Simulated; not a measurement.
# Rb4P6, PBE: a self-consistent calculation at fixed positions

Program: an electronic-structure code (development build), plane waves with its own PAW datasets. The cell matches entry 1539581 of the Crystallography Open Database, at 0.978 times its volume per atom.

## Input

Lengths are in Å, energies in eV and positions fractional. Keys for the starting density, mixing and convergence are left out.

```yaml
crystal:
  lattice:
    - [-4.784219, 0.0, 4.471093]
    - [4.784219, 0.0, 4.471093]
    - [0.0, 7.259448, 4.471093]
  atoms:
    - { symbol: Rb, position: [0.718, 0.282, 0.0] }
    - { symbol: Rb, position: [0.282, 0.718, 0.0] }
    - { symbol: Rb, position: [0.75, 0.25, 0.5] }
    - { symbol: Rb, position: [0.25, 0.75, 0.5] }
    - { symbol: P, position: [0.1333, 0.1333, 0.147] }
    - { symbol: P, position: [0.2803, 0.2803, 0.853] }
    - { symbol: P, position: [0.8667, 0.8667, 0.853] }
    - { symbol: P, position: [0.7197, 0.7197, 0.147] }
    - { symbol: P, position: [0.8519, 0.8519, 0.2962] }
    - { symbol: P, position: [0.1481, 0.1481, 0.7038] }
kpoints:
  mp_grid: { grid: [3, 3, 3], shift: [0.5, 0.5, 0.0] }
magnetization:
  spin_polarized: false
scf:
  occupations: { method: fermi_dirac }
  lower_state_search: "off"
hamiltonian:
  pseudopotentials: { kind: paw }
  xc: pbe
basis:
  ecutwfc: 420
```

## Result

- Free energy: -17607.9889 eV per cell, -1760.7989 eV per atom (its zero depends on the PAW datasets)
- Energy extrapolated to zero smearing: -17607.9872 eV per cell
- Valence electrons: 66
- k-points at the start of the run: 8
- Spin: not polarised

Electrons near each atom are the smooth valence density's integral over a sphere (radii in Å: Rb 1.40, P 1.39). The spheres may overlap, only waves up to 11 Å⁻¹ are summed, and the values aren't ionic charges.

| Atom | Electrons |
|---|---|
| Rb 1 | 7.48 |
| Rb 2 | 7.48 |
| Rb 3 | 7.46 |
| Rb 4 | 7.46 |
| P 5 | 4.77 |
| P 6 | 4.77 |
| P 7 | 4.77 |
| P 8 | 4.77 |
| P 9 | 4.75 |
| P 10 | 4.75 |

Long-wave Fourier components of the smooth valence density, as its integral over the cell times exp(-iG·r), in electrons:

| h k l | d, Å | Re | Im |
|---|---|---|---|
| 0 0 1 | 7.259 | 7.91 | 0.00 |
| 0 1 0 | 5.958 | 5.64 | 0.00 |
| 0 1 1 | 5.958 | 5.64 | 0.00 |
| 1 0 0 | 5.958 | 5.64 | 0.00 |
| 1 0 1 | 5.958 | 5.64 | 0.00 |
| 1 -1 0 | 4.784 | -3.99 | 0.00 |
| 1 1 1 | 4.471 | -4.80 | 0.00 |
| 1 -1 1 | 3.995 | 5.90 | 0.00 |
| 1 -1 -1 | 3.995 | 5.90 | 0.00 |
| 0 1 2 | 3.889 | -6.88 | 0.00 |
| 0 1 -1 | 3.889 | -6.88 | 0.00 |
| 1 0 2 | 3.889 | -6.88 | 0.00 |
| 1 0 -1 | 3.889 | -6.88 | 0.00 |
| 1 1 0 | 3.807 | 14.0 | 0.00 |

This state isn't known to be the ground state.
